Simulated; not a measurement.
# Sb4Tb2Cu2, PBE: a self-consistent calculation at fixed positions

Program: an electronic-structure code (development build), plane waves with its own PAW datasets. The cell is a crystal's, with a point defect. It was generated, and needn't be a real material.

## Input

Lengths are in Å, energies in eV and positions fractional. Keys for the starting density, mixing and convergence are left out.

```yaml
crystal:
  lattice:
    - [4.231394, -0.005604, 0.011485]
    - [-0.005604, 4.20025, 0.002069]
    - [0.02668, 0.004807, 9.862933]
  atoms:
    - { symbol: Sb, position: [0.235836, 0.233885, 0.737507] }
    - { symbol: Tb, position: [0.765416, 0.747583, 0.258277] }
    - { symbol: Cu, position: [0.720312, 0.244272, 0.982321] }
    - { symbol: Cu, position: [0.255902, 0.764147, 0.006901] }
    - { symbol: Sb, position: [0.720516, 0.22542, 0.506625] }
    - { symbol: Sb, position: [0.260934, 0.718966, 0.496777] }
    - { symbol: Sb, position: [0.237436, 0.251877, 0.165404] }
    - { symbol: Tb, position: [0.713353, 0.757991, 0.831683] }
kpoints:
  mp_grid: { grid: [4, 4, 2], shift: [0.0, 0.5, 0.5] }
magnetization:
  spin_polarized: false
scf:
  occupations: { method: fermi_dirac }
  lower_state_search: "off"
hamiltonian:
  pseudopotentials: { kind: paw }
  xc: pbe
basis:
  ecutwfc: 420
```

## Result

- Free energy: -59066.7876 eV per cell, -7383.3485 eV per atom (its zero depends on the PAW datasets)
- Energy extrapolated to zero smearing: -59065.9552 eV per cell
- Valence electrons: 136
- k-points at the start of the run: 16
- Spin: not polarised

Electrons near each atom are the smooth valence density's integral over a sphere (radii in Å: Sb 1.40, Tb 1.40, Cu 1.40). The spheres may overlap, only waves up to 11 Å⁻¹ are summed, and the values aren't ionic charges.

| Atom | Electrons |
|---|---|
| Sb 1 | 13.16 |
| Tb 2 | 16.95 |
| Cu 3 | 18.58 |
| Cu 4 | 18.60 |
| Sb 5 | 13.19 |
| Sb 6 | 13.20 |
| Sb 7 | 13.28 |
| Tb 8 | 17.12 |

Long-wave Fourier components of the smooth valence density, as the integral over the cell of the density times exp(-iG·r), in electrons:

| h k l | d, Å | Re | Im |
|---|---|---|---|
| 0 0 1 | 9.863 | 22.5 | 1.16 |
| 0 0 2 | 4.931 | 16.5 | 4.29 |
| 1 0 0 | 4.231 | -6.49 | 5.56 |
| 0 1 0 | 4.200 | 3.12 | 6.27 |
| 1 0 1 | 3.896 | -1.81 | -3.12 |
| 1 0 -1 | 3.881 | -2.48 | 5.37 |
| 0 1 1 | 3.866 | 8.90 | 3.66 |
| 0 1 -1 | 3.863 | -3.65 | -0.57 |
| 0 0 3 | 3.288 | -7.57 | 6.04 |
| 1 0 2 | 3.220 | -31.1 | -8.72 |
| 1 0 -2 | 3.203 | 17.9 | -1.66 |
| 0 1 2 | 3.199 | -17.4 | -4.15 |
| 0 1 -2 | 3.196 | 18.3 | -4.71 |
| 1 -1 0 | 2.985 | -6.08 | 1.73 |

This state isn't known to be the ground state. Spin polarisation was switched off, and a magnetic state may lie much lower.
